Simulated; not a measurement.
# Nb3Ge6, PBE: a self-consistent calculation at fixed positions

Program: an electronic-structure code (development build), plane waves with its own PAW datasets. The cell is strained, with displaced atoms. It was generated, and needn't be a real material.

## Input

Lengths are in Å, energies in eV and positions fractional. Keys for the starting density, mixing and convergence are left out.

```yaml
crystal:
  lattice:
    - [2.533029, 4.130326, 0.138478]
    - [-2.532202, 4.129849, 0.091441]
    - [0.064229, 0.18126, 6.622786]
  atoms:
    - { symbol: Nb, position: [0.530778, 0.491263, 0.481546] }
    - { symbol: Nb, position: [0.518862, 0.027859, 0.831714] }
    - { symbol: Nb, position: [0.990889, 0.511151, 0.187538] }
    - { symbol: Ge, position: [0.160044, 0.173386, 0.512104] }
    - { symbol: Ge, position: [0.802386, 0.339663, 0.833536] }
    - { symbol: Ge, position: [0.667524, 0.176518, 0.159064] }
    - { symbol: Ge, position: [0.859472, 0.838355, 0.51514] }
    - { symbol: Ge, position: [0.195629, 0.657089, 0.812872] }
    - { symbol: Ge, position: [0.28254, 0.874687, 0.15194] }
kpoints:
  mp_grid: { grid: [4, 4, 3], shift: [0.5, 0.5, 0.0] }
magnetization:
  spin_polarized: false
scf:
  occupations: { method: fermi_dirac }
  lower_state_search: "off"
hamiltonian:
  pseudopotentials: { kind: paw }
  xc: pbe
basis:
  ecutwfc: 420
```

## Result

- Free energy: -39428.0015 eV per cell, -4380.8891 eV per atom (its zero depends on the PAW datasets)
- Energy extrapolated to zero smearing: -39427.9416 eV per cell
- Valence electrons: 123
- k-points at the start of the run: 24
- Spin: not polarised

Electrons near each atom are the smooth valence density's integral over a sphere (radii in Å: Nb 1.40, Ge 1.40). The spheres may overlap, only waves up to 11 Å⁻¹ are summed, and the values aren't ionic charges.

| Atom | Electrons |
|---|---|
| Nb 1 | 11.58 |
| Nb 2 | 11.71 |
| Nb 3 | 11.51 |
| Ge 4 | 13.32 |
| Ge 5 | 13.38 |
| Ge 6 | 13.38 |
| Ge 7 | 13.40 |
| Ge 8 | 13.29 |
| Ge 9 | 13.27 |

Long-wave Fourier components of the smooth valence density, as the integral over the cell of the density times exp(-iG·r), in electrons:

| h k l | d, Å | Re | Im |
|---|---|---|---|
| 0 0 1 | 6.614 | -1.20 | 1.94 |
| 0 1 0 | 4.317 | 2.72 | -4.20 |
| 1 0 0 | 4.315 | 3.81 | 1.43 |
| 1 1 0 | 4.125 | 8.28 | 2.60 |
| 1 0 1 | 3.691 | -6.86 | -0.29 |
| 0 1 1 | 3.636 | -0.37 | -5.50 |
| 0 1 -1 | 3.595 | 0.96 | 2.50 |
| 1 1 1 | 3.590 | 3.26 | 1.21 |
| 1 0 -1 | 3.542 | -5.82 | 0.09 |
| 1 1 -1 | 3.417 | 9.08 | -0.75 |
| 0 0 2 | 3.307 | -1.72 | -3.36 |
| 1 0 2 | 2.684 | -0.57 | -0.65 |
| 1 1 2 | 2.653 | -5.07 | -1.86 |
| 0 1 2 | 2.642 | 7.79 | -11.9 |

This state isn't known to be the ground state.
